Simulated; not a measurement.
# Bi8O16Br8Sr8, r2SCAN: a self-consistent calculation at fixed positions

Program: an electronic-structure code (development build), plane waves with its own PAW datasets. The cell is a slab in vacuum. It was generated, and needn't be a real material.

## Input

Lengths are in Å, energies in eV and positions fractional. Keys for the starting density, mixing and convergence are left out.

```yaml
crystal:
  lattice:
    - [5.676328, 0.0, 0.0]
    - [-0.029812, -7.059799, 0.0]
    - [0.0, 0.0, 36.77722571]
  atoms:
    - { symbol: Bi, position: [0.754354, 0.052719, 0.29818469] }
    - { symbol: Bi, position: [0.752029, 0.390348, 0.44278954] }
    - { symbol: Bi, position: [0.741713, 0.73769, 0.58379292] }
    - { symbol: Bi, position: [0.768545, 0.097495, 0.72422909] }
    - { symbol: Bi, position: [0.250536, 0.305541, 0.27818277] }
    - { symbol: Bi, position: [0.240756, 0.65031, 0.41600272] }
    - { symbol: Bi, position: [0.268761, 0.026493, 0.55679398] }
    - { symbol: Bi, position: [0.261374, 0.348854, 0.70387129] }
    - { symbol: O, position: [0.996993, 0.250533, 0.32266766] }
    - { symbol: O, position: [0.007643, 0.620007, 0.4612048] }
    - { symbol: O, position: [0.022074, 0.954188, 0.60762398] }
    - { symbol: O, position: [0.997906, 0.29718, 0.75296388] }
    - { symbol: O, position: [0.513259, 0.089503, 0.24776729] }
    - { symbol: O, position: [0.522591, 0.423682, 0.39358894] }
    - { symbol: O, position: [0.526418, 0.774565, 0.53925209] }
    - { symbol: O, position: [0.494246, 0.141061, 0.68061367] }
    - { symbol: O, position: [0.007173, 0.104464, 0.25175182] }
    - { symbol: O, position: [0.992046, 0.432042, 0.39526419] }
    - { symbol: O, position: [0.009762, 0.773964, 0.53782704] }
    - { symbol: O, position: [0.018679, 0.126192, 0.67803631] }
    - { symbol: O, position: [0.490995, 0.285839, 0.32388292] }
    - { symbol: O, position: [0.501346, 0.588154, 0.46682651] }
    - { symbol: O, position: [0.513488, 0.965917, 0.61197915] }
    - { symbol: O, position: [0.520557, 0.323685, 0.74936863] }
    - { symbol: Br, position: [0.769677, 0.586025, 0.24708429] }
    - { symbol: Br, position: [0.740946, 0.96045, 0.39509014] }
    - { symbol: Br, position: [0.7518, 0.280091, 0.53483475] }
    - { symbol: Br, position: [0.742287, 0.654383, 0.67667265] }
    - { symbol: Br, position: [0.292783, 0.759688, 0.32119444] }
    - { symbol: Br, position: [0.247077, 0.124297, 0.47001538] }
    - { symbol: Br, position: [0.242852, 0.452588, 0.60871413] }
    - { symbol: Br, position: [0.265546, 0.821102, 0.74859162] }
    - { symbol: Sr, position: [0.786069, 0.503944, 0.34436581] }
    - { symbol: Sr, position: [0.775936, 0.839232, 0.48412597] }
    - { symbol: Sr, position: [0.754925, 0.209114, 0.62922345] }
    - { symbol: Sr, position: [0.765512, 0.559708, 0.76887871] }
    - { symbol: Sr, position: [0.261094, 0.809725, 0.23112129] }
    - { symbol: Sr, position: [0.242415, 0.183427, 0.37696937] }
    - { symbol: Sr, position: [0.253991, 0.535451, 0.51423997] }
    - { symbol: Sr, position: [0.249773, 0.859541, 0.6604851] }
kpoints:
  mp_grid: { grid: [3, 3, 1], shift: [0.0, 0.5, 0.0] }
magnetization:
  spin_polarized: false
scf:
  occupations: { method: fermi_dirac, width: 0.0223 }
  lower_state_search: "off"
hamiltonian:
  pseudopotentials: { kind: paw }
  xc: r2scan
efield:
  axis: 3
  dipole_correction: true
basis:
  ecutwfc: 500
```

## Result

- Free energy: -159204.7074 eV per cell, -3980.1177 eV per atom (its zero depends on the PAW datasets)
- Energy extrapolated to zero smearing: -159204.7074 eV per cell
- Valence electrons: 352
- k-points at the start of the run: 5
- Spin: not polarised

Electrons near each atom are the smooth valence density's integral over a sphere (radii in Å: Bi 1.40, O 0.95, Br 1.40, Sr 1.40). The spheres may overlap, only waves up to 11 Å⁻¹ are summed, and the values aren't ionic charges.

| Atom | Electrons |
|---|---|
| Bi 1 | 12.69 |
| Bi 2 | 12.74 |
| Bi 3 | 12.75 |
| Bi 4 | 12.74 |
| Bi 5 | 12.76 |
| Bi 6 | 12.69 |
| Bi 7 | 12.50 |
| Bi 8 | 12.71 |
| O 9 | 5.76 |
| O 10 | 5.76 |
| O 11 | 5.61 |
| O 12 | 5.63 |
| O 13 | 5.56 |
| O 14 | 5.66 |
| O 15 | 5.72 |
| O 16 | 5.70 |
| O 17 | 5.61 |
| O 18 | 5.75 |
| O 19 | 5.67 |
| O 20 | 5.70 |
| O 21 | 5.67 |
| O 22 | 5.70 |
| O 23 | 5.64 |
| O 24 | 5.65 |
| Br 25 | 6.09 |
| Br 26 | 6.12 |
| Br 27 | 6.11 |
| Br 28 | 6.13 |
| Br 29 | 6.11 |
| Br 30 | 6.12 |
| Br 31 | 6.11 |
| Br 32 | 6.10 |
| Sr 33 | 8.21 |
| Sr 34 | 8.18 |
| Sr 35 | 8.15 |
| Sr 36 | 8.07 |
| Sr 37 | 7.94 |
| Sr 38 | 8.11 |
| Sr 39 | 8.17 |
| Sr 40 | 8.10 |

Long-wave Fourier components of the smooth valence density, as the integral over the cell of the density times exp(-iG·r), in electrons:

| h k l | d, Å | Re | Im |
|---|---|---|---|
| 0 0 1 | 36.777 | -193 | 1.23 |
| 0 0 2 | 18.389 | -42.1 | 0.11 |
| 0 0 3 | 12.259 | 53.5 | -2.58 |
| 0 0 4 | 9.194 | 42.0 | 2.65 |
| 0 0 5 | 7.355 | -22.9 | -0.36 |
| 0 1 0 | 7.060 | 2.06 | -23.3 |
| 0 1 1 | 6.933 | 0.55 | 7.20 |
| 0 1 -1 | 6.933 | 10.5 | -18.0 |
| 0 1 2 | 6.591 | -1.27 | 9.23 |
| 0 1 -2 | 6.591 | -36.4 | 93.3 |
| 0 0 6 | 6.130 | -46.1 | -0.88 |
| 0 1 3 | 6.118 | -1.39 | 3.44 |
| 0 1 -3 | 6.118 | 38.0 | -96.7 |
| 1 0 0 | 5.676 | 1.73 | 1.10 |

This state isn't known to be the ground state.
